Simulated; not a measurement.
# CrRu, a composed functional: a self-consistent calculation at fixed positions

Program: an electronic-structure code (development build), plane waves with its own PAW datasets. The system is an isolated atom, molecule or cluster in a periodic box.

## Input

Lengths are in Å, energies in eV and positions fractional. Keys for the starting density, mixing and convergence are left out.

```yaml
crystal:
  lattice:
    - [10.295344, 0.0, 0.0]
    - [0.0, 13.22369, 0.0]
    - [0.0, 0.0, 11.796077]
  atoms:
    - { symbol: Cr, position: [0.495710268, 0.607031614, 0.559225133], spin: 6.0 }
    - { symbol: Ru, position: [0.504289732, 0.392968386, 0.440774867], spin: 4.0 }
kpoints:
  mp_grid: { grid: [1, 1, 1], shift: [0.0, 0.0, 0.0] }
magnetization:
  spin_polarized: true
scf:
  occupations: { method: fermi_dirac }
hamiltonian:
  pseudopotentials: { kind: paw }
  xc: { exchange: r2scan, correlation: pbe }
basis:
  ecutwfc: 500
```

## Result

- Free energy: -9263.3297 eV per cell, -4631.6649 eV per atom (its zero depends on the PAW datasets)
- Energy extrapolated to zero smearing: -9263.3291 eV per cell
- Valence electrons: 30
- k-points at the start of the run: 1
- Spin: collinear
- Total spin moment of the cell: about 2.0 μB

Electrons near each atom are the smooth valence density's integral over a sphere (radii in Å: Cr 1.40, Ru 1.40). The spheres may overlap, only waves up to 11 Å⁻¹ are summed, and the values aren't ionic charges. The spin moments are the program's own, from other spheres that don't overlap.

| Atom | Electrons | Spin moment, μB |
|---|---|---|
| Cr 1 | 12.76 | 4.74 |
| Ru 2 | 14.52 | -2.91 |

Long-wave Fourier components of the smooth valence density, as its integral over the cell times exp(-iG·r), in electrons:

| h k l | d, Å | Re | Im |
|---|---|---|---|
| 0 1 0 | 13.224 | -22.9 | -1.26 |
| 0 0 1 | 11.796 | -27.0 | -0.72 |
| 1 0 0 | 10.295 | -28.6 | 0.05 |
| 0 1 1 | 8.803 | 14.3 | 1.58 |
| 0 1 -1 | 8.803 | 26.9 | 0.55 |
| 1 1 0 | 8.124 | 22.3 | 1.08 |
| 1 -1 0 | 8.124 | 21.4 | -1.16 |
| 1 0 1 | 7.757 | 26.0 | 0.60 |
| 1 0 -1 | 7.757 | 25.5 | -0.69 |
| 1 1 1 | 6.691 | -14.3 | -1.38 |
| 1 1 -1 | 6.691 | -26.0 | -0.45 |
| 1 -1 1 | 6.691 | -25.5 | 0.53 |
| 1 -1 -1 | 6.691 | -13.1 | 1.43 |
| 0 2 0 | 6.612 | 6.26 | 1.55 |

This state isn't known to be the ground state.
